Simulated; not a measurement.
# Se2Ni2, PBEsol with spin-orbit coupling: a self-consistent calculation at fixed positions

Program: an electronic-structure code (development build), plane waves with its own PAW datasets. The cell is a known structure type with other elements put in, at an estimated volume. It was generated, and needn't be a real material.

## Input

Lengths are in Å, energies in eV and positions fractional. Keys for the starting density, mixing and convergence are left out.

```yaml
crystal:
  lattice:
    - [0.0, 3.44654, 0.0]
    - [3.930636, -1.72327, 0.0]
    - [1.627006, 0.0, -5.662864]
  atoms:
    - { symbol: Se, position: [0.162, 0.324, 0.268] }
    - { symbol: Se, position: [0.838, 0.676, 0.732] }
    - { symbol: Ni, position: [0.5, 0.0, 0.5], spin: 2, spin_axis: [0.27614, 0.0, -0.96112] }
    - { symbol: Ni, position: [0.0, 0.0, 0.0], spin: 2, spin_axis: [0.27614, 0.0, -0.96112] }
kpoints:
  mp_grid: { grid: [6, 5, 3], shift: [0.0, 0.0, 0.0] }
magnetization:
  noncollinear: true
  spin_orbit: true
scf:
  occupations: { method: fermi_dirac }
hamiltonian:
  pseudopotentials: { kind: paw_fr }
  xc: pbesol
basis:
  ecutwfc: 420
```

## Result

- Free energy: -22458.8468 eV per cell, -5614.7117 eV per atom (its zero depends on the PAW datasets)
- Energy extrapolated to zero smearing: -22458.7543 eV per cell
- Valence electrons: 68
- k-points at the start of the run: 46
- Spin: spinor wavefunctions
- Total spin moment of the cell: about (0.5, 0.0, -0.4) μB

Electrons near each atom are the smooth valence density's integral over a sphere (radii in Å: Se 1.40, Ni 1.38). The spheres may overlap, only waves up to 11 Å⁻¹ are summed, and the values aren't ionic charges. The spin moments are the program's own, under a smooth weight round each atom that overlaps its neighbours', so an atom can show some of a neighbour's spin and they needn't add up to the total.

| Atom | Electrons | Spin moment (x, y, z), μB |
|---|---|---|
| Se 1 | 15.08 | 0.03, 0.00, -0.02 |
| Se 2 | 15.08 | 0.03, 0.00, -0.02 |
| Ni 3 | 17.72 | 0.05, 0.00, -0.03 |
| Ni 4 | 17.39 | 0.36, 0.00, -0.27 |

Long-wave Fourier components of the smooth valence density, as the integral over the cell of the density times exp(-iG·r), in electrons:

| h k l | d, Å | Re | Im |
|---|---|---|---|
| 0 0 1 | 5.663 | -3.21 | 0.00 |
| 0 1 0 | 3.778 | 18.8 | 0.00 |
| 0 1 1 | 3.641 | -20.2 | 0.00 |
| 1 0 0 | 3.136 | 11.7 | 0.00 |
| 1 -1 0 | 3.136 | 11.7 | 0.00 |
| 1 0 1 | 2.887 | 7.53 | 0.00 |
| 1 -1 -1 | 2.887 | 7.53 | 0.00 |
| 0 0 2 | 2.831 | 6.03 | 0.00 |
| 0 1 -1 | 2.805 | 19.5 | 0.00 |
| 0 1 2 | 2.643 | 37.9 | 0.00 |
| 1 0 -1 | 2.619 | 40.8 | 0.00 |
| 1 -1 1 | 2.619 | 40.8 | 0.00 |
| 1 0 2 | 2.233 | -5.56 | 0.00 |
| 1 -1 -2 | 2.233 | -5.56 | 0.00 |

This state isn't known to be the ground state.
